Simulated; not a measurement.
# Rh4Eu2, PBE +U: a self-consistent calculation at fixed positions

Program: an electronic-structure code (development build), plane waves with its own PAW datasets. The cell is strained, with displaced atoms. It was generated, and needn't be a real material.

## Input

Lengths are in Å, energies in eV and positions fractional. Keys for the starting density, mixing and convergence are left out.

```yaml
crystal:
  lattice:
    - [0.074119, 3.777688, 3.662586]
    - [3.873625, -0.014799, 3.751504]
    - [3.742052, 3.735032, 0.116775]
  atoms:
    - { symbol: Rh, position: [0.629374, 0.620214, 0.624934] }
    - { symbol: Rh, position: [0.121062, 0.628183, 0.618759] }
    - { symbol: Rh, position: [0.622755, 0.621101, 0.122142] }
    - { symbol: Rh, position: [0.619821, 0.132787, 0.630196] }
    - { symbol: Eu, position: [0.996693, 0.000172, 0.007665] }
    - { symbol: Eu, position: [0.253303, 0.236608, 0.251602] }
kpoints:
  mp_grid: { grid: [4, 4, 4], shift: [0.5, 0.5, 0.5] }
magnetization:
  spin_polarized: true
scf:
  occupations: { method: gaussian, width: 0.0482 }
hamiltonian:
  pseudopotentials: { kind: paw }
  xc: pbe
  hubbard:
    projectors: all-electron-ortho-atomic
    sites:
      - { species: Eu, l: f, u: 4.15, j: 0.72 }
      - { species: Rh, l: d, u: 1.67, j: 0.89 }
basis:
  ecutwfc: 420
```

## Result

- Free energy: -43143.6127 eV per cell, -7190.6021 eV per atom (its zero depends on the PAW datasets)
- Energy extrapolated to zero smearing: -43143.6092 eV per cell
- Valence electrons: 102
- k-points at the start of the run: 32
- Spin: collinear
- Total spin moment of the cell: about 12.9 μB

Electrons near each atom are the smooth valence density's integral over a sphere (radii in Å: Rh 1.40, Eu 1.40). The spheres may overlap, only waves up to 11 Å⁻¹ are summed, and the values aren't ionic charges. The spin moments are the program's own, from other spheres that don't overlap.

| Atom | Electrons | Spin moment, μB |
|---|---|---|
| Rh 1 | 16.46 | -0.22 |
| Rh 2 | 16.49 | -0.32 |
| Rh 3 | 16.50 | -0.31 |
| Rh 4 | 16.46 | -0.24 |
| Eu 5 | 15.05 | 6.75 |
| Eu 6 | 15.05 | 6.75 |

Long-wave Fourier components of the smooth valence density, as its integral over the cell times exp(-iG·r), in electrons:

| h k l | d, Å | Re | Im |
|---|---|---|---|
| 0 1 0 | 4.393 | -6.24 | 5.74 |
| 1 1 1 | 4.371 | -6.66 | -7.28 |
| 1 0 0 | 4.253 | -6.66 | 6.76 |
| 0 0 1 | 4.190 | -6.47 | 5.94 |
| 0 1 1 | 3.766 | 1.14 | -1.49 |
| 1 0 1 | 3.763 | -1.55 | -0.04 |
| 1 1 0 | 3.644 | 0.68 | -0.49 |
| 1 2 1 | 2.695 | 17.4 | 2.59 |
| 1 -1 0 | 2.683 | 17.4 | -2.61 |
| 1 1 2 | 2.642 | 17.0 | -1.01 |
| 2 1 1 | 2.629 | 17.0 | 0.30 |
| 0 1 -1 | 2.607 | 16.8 | 1.02 |
| 1 0 -1 | 2.549 | 16.4 | 0.99 |
| 0 2 1 | 2.308 | 18.5 | 17.6 |

This state isn't known to be the ground state.
